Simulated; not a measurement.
# TmIn3Sm2Al3Si2, PBE: a self-consistent calculation at fixed positions

Program: an electronic-structure code (development build), plane waves with its own PAW datasets. The cell is a stack of two films. It was generated, and needn't be a real material.

## Input

Lengths are in Å, energies in eV and positions fractional. Keys for the starting density, mixing and convergence are left out.

```yaml
crystal:
  lattice:
    - [4.146314, 0.029072, -0.005177]
    - [-0.044164, -6.266337, 0.025861]
    - [-0.010816, -0.035571, 8.658235]
  atoms:
    - { symbol: Tm, position: [0.560541, 0.366395, 0.106495] }
    - { symbol: In, position: [0.046791, 0.637903, 0.267767] }
    - { symbol: In, position: [0.114841, 0.128312, 0.272821] }
    - { symbol: In, position: [0.578516, 0.909336, 0.088044] }
    - { symbol: Sm, position: [0.876808, 0.378963, 0.796232] }
    - { symbol: Sm, position: [0.82299, 0.93531, 0.528873] }
    - { symbol: Al, position: [0.348834, 0.678501, 0.666179] }
    - { symbol: Al, position: [0.881667, 0.445341, 0.447206] }
    - { symbol: Al, position: [0.850298, 0.845663, 0.886353] }
    - { symbol: Si, position: [0.358804, 0.013476, 0.738016] }
    - { symbol: Si, position: [0.340414, 0.274235, 0.568631] }
kpoints:
  mp_grid: { grid: [4, 3, 2], shift: [0.0, 0.5, 0.5] }
magnetization:
  spin_polarized: false
scf:
  occupations: { method: fermi_dirac }
  lower_state_search: "off"
hamiltonian:
  pseudopotentials: { kind: paw }
  xc: pbe
basis:
  ecutwfc: 420
```

## Result

- Free energy: -49065.2323 eV per cell, -4460.4757 eV per atom (its zero depends on the PAW datasets)
- Energy extrapolated to zero smearing: -49064.3685 eV per cell
- Valence electrons: 111
- k-points at the start of the run: 12
- Spin: not polarised

Electrons near each atom are the smooth valence density's integral over a sphere (radii in Å: Tm 1.40, In 1.40, Sm 1.40, Al 1.40, Si 1.40). The spheres may overlap, only waves up to 11 Å⁻¹ are summed, and the values aren't ionic charges.

| Atom | Electrons |
|---|---|
| Tm 1 | 21.06 |
| In 2 | 11.86 |
| In 3 | 11.77 |
| In 4 | 11.80 |
| Sm 5 | 13.87 |
| Sm 6 | 14.00 |
| Al 7 | 2.40 |
| Al 8 | 2.73 |
| Al 9 | 2.45 |
| Si 10 | 3.82 |
| Si 11 | 3.69 |

Long-wave Fourier components of the smooth valence density, as its integral over the cell times exp(-iG·r), in electrons:

| h k l | d, Å | Re | Im |
|---|---|---|---|
| 0 0 1 | 8.658 | 8.80 | -19.1 |
| 0 1 0 | 6.266 | -0.32 | -13.1 |
| 0 1 1 | 5.096 | -13.7 | -11.2 |
| 0 1 -1 | 5.056 | -14.6 | -10.0 |
| 0 0 2 | 4.329 | -9.30 | -20.9 |
| 1 0 0 | 4.146 | 2.33 | 17.7 |
| 1 0 -1 | 3.743 | -14.6 | -0.56 |
| 1 0 1 | 3.736 | -31.4 | 9.78 |
| 0 1 2 | 3.575 | 9.05 | 4.92 |
| 0 1 -2 | 3.548 | 16.9 | 8.76 |
| 1 -1 0 | 3.480 | 0.88 | -7.69 |
| 1 1 0 | 3.436 | 1.77 | 5.97 |
| 1 -1 -1 | 3.236 | 1.21 | -0.98 |
| 1 -1 1 | 3.222 | -18.4 | -21.2 |

This state isn't known to be the ground state.
